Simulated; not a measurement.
# B4Au2, r2SCAN with spin-orbit coupling: a self-consistent calculation at fixed positions

Program: an electronic-structure code (development build), plane waves with its own PAW datasets. The cell is strained, with displaced atoms. It was generated, and needn't be a real material.

## Input

Lengths are in Å, energies in eV and positions fractional. Keys for the starting density, mixing and convergence are left out.

```yaml
crystal:
  lattice:
    - [2.955785, -0.074993, -3.466186]
    - [-1.462998, 2.659436, 0.071222]
    - [2.94689, 0.104255, 3.458251]
  atoms:
    - { symbol: B, position: [0.42268, 0.673912, 0.900001] }
    - { symbol: B, position: [0.935865, 0.683032, 0.420934] }
    - { symbol: B, position: [0.116034, 0.371584, 0.600631] }
    - { symbol: B, position: [0.563854, 0.333777, 0.061719] }
    - { symbol: Au, position: [0.972225, 0.994816, 0.992031] }
    - { symbol: Au, position: [0.457016, 0.981016, 0.479454] }
kpoints:
  mp_grid: { grid: [5, 7, 4], shift: [0.5, 0.0, 0.5] }
magnetization:
  noncollinear: true
  spin_orbit: true
scf:
  occupations: { method: fermi_dirac }
hamiltonian:
  pseudopotentials: { kind: paw_fr }
  xc: r2scan
basis:
  ecutwfc: 500
```

## Result

- Free energy: -26896.7509 eV per cell, -4482.7918 eV per atom (its zero depends on the PAW datasets)
- Energy extrapolated to zero smearing: -26896.7111 eV per cell
- Valence electrons: 50
- k-points at the start of the run: 70
- Spin: spinor wavefunctions, with every site's spin moment under 0.01 μB

Electrons near each atom are the smooth valence density's integral over a sphere (radii in Å: B 1.15, Au 1.40). The spheres may overlap, only waves up to 11 Å⁻¹ are summed, and the values aren't ionic charges.

| Atom | Electrons |
|---|---|
| B 1 | 3.67 |
| B 2 | 3.27 |
| B 3 | 3.56 |
| B 4 | 3.34 |
| Au 5 | 18.19 |
| Au 6 | 18.27 |

Long-wave Fourier components of the smooth valence density, as its integral over the cell times exp(-iG·r), in electrons:

| h k l | d, Å | Re | Im |
|---|---|---|---|
| 0 0 1 | 4.194 | 0.23 | -0.45 |
| 1 0 0 | 4.105 | 0.02 | -2.08 |
| 1 0 -1 | 3.459 | 18.9 | 4.04 |
| 1 -1 0 | 2.824 | 0.09 | -0.02 |
| 0 1 -1 | 2.730 | 0.10 | -0.01 |
| 0 1 0 | 2.664 | 18.4 | 1.86 |
| 1 0 1 | 2.592 | 17.1 | 6.22 |
| 1 -1 1 | 2.571 | 17.5 | 4.62 |
| 1 -1 -1 | 2.166 | 17.6 | 0.93 |
| 1 0 -2 | 2.125 | -0.02 | 0.76 |
| 0 0 2 | 2.097 | 16.2 | 2.84 |
| 2 -1 0 | 2.091 | 15.3 | 5.48 |
| 2 0 -1 | 2.089 | 0.52 | -0.52 |
| 1 1 -1 | 2.059 | 15.8 | 2.90 |

This state isn't known to be the ground state.
